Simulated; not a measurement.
# SnSiGe3, r2SCAN: a self-consistent calculation at fixed positions

Program: an electronic-structure code (development build), plane waves with its own PAW datasets. The cell is a known structure type with other elements put in, then strained and with its atoms displaced. It was generated, and needn't be a real material.

## Input

Lengths are in Å, energies in eV and positions fractional. Keys for the starting density, mixing and convergence are left out.

```yaml
crystal:
  lattice:
    - [3.03479, 5.205968, -0.017633]
    - [-3.004055, 5.188223, -0.070125]
    - [0.052931, -0.051092, 6.124354]
  atoms:
    - { symbol: Sn, position: [0.318025, 0.372511, 0.495882] }
    - { symbol: Si, position: [0.995941, 0.008009, 0.347897] }
    - { symbol: Ge, position: [0.002465, 0.653845, 0.249897] }
    - { symbol: Ge, position: [0.344749, 0.010821, 0.254878] }
    - { symbol: Ge, position: [0.657291, 0.325627, 0.252308] }
kpoints:
  mp_grid: { grid: [4, 4, 3], shift: [0.0, 0.5, 0.0] }
magnetization:
  spin_polarized: false
scf:
  occupations: { method: fermi_dirac }
  lower_state_search: "off"
hamiltonian:
  pseudopotentials: { kind: paw }
  xc: r2scan
basis:
  ecutwfc: 500
```

## Result

- Free energy: -19579.4100 eV per cell, -3915.8820 eV per atom (its zero depends on the PAW datasets)
- Energy extrapolated to zero smearing: -19579.3332 eV per cell
- Valence electrons: 60
- k-points at the start of the run: 24
- Spin: not polarised

Electrons near each atom are the smooth valence density's integral over a sphere (radii in Å: Sn 1.40, Si 1.40, Ge 1.40). The spheres may overlap, only waves up to 11 Å⁻¹ are summed, and the values aren't ionic charges.

| Atom | Electrons |
|---|---|
| Sn 1 | 12.47 |
| Si 2 | 3.90 |
| Ge 3 | 13.03 |
| Ge 4 | 12.92 |
| Ge 5 | 13.07 |

Long-wave Fourier components of the smooth valence density, as its integral over the cell times exp(-iG·r), in electrons:

| h k l | d, Å | Re | Im |
|---|---|---|---|
| 0 0 1 | 6.123 | -14.2 | -40.3 |
| 1 0 0 | 5.235 | -3.43 | -10.3 |
| 0 1 0 | 5.207 | -5.62 | -9.87 |
| 1 1 0 | 5.197 | -3.67 | 12.3 |
| 0 1 -1 | 4.013 | 7.37 | 8.58 |
| 1 1 -1 | 3.995 | 0.65 | -9.50 |
| 1 0 1 | 3.992 | 3.00 | 8.95 |
| 1 0 -1 | 3.966 | 3.61 | 9.47 |
| 1 1 1 | 3.929 | 4.50 | -8.51 |
| 0 1 1 | 3.921 | 3.77 | 6.33 |
| 0 0 2 | 3.062 | -21.4 | 2.48 |
| 1 -1 0 | 3.019 | -6.45 | -21.9 |
| 2 1 0 | 3.013 | -5.12 | 24.4 |
| 1 2 0 | 2.997 | -4.89 | -28.4 |

This state isn't known to be the ground state.
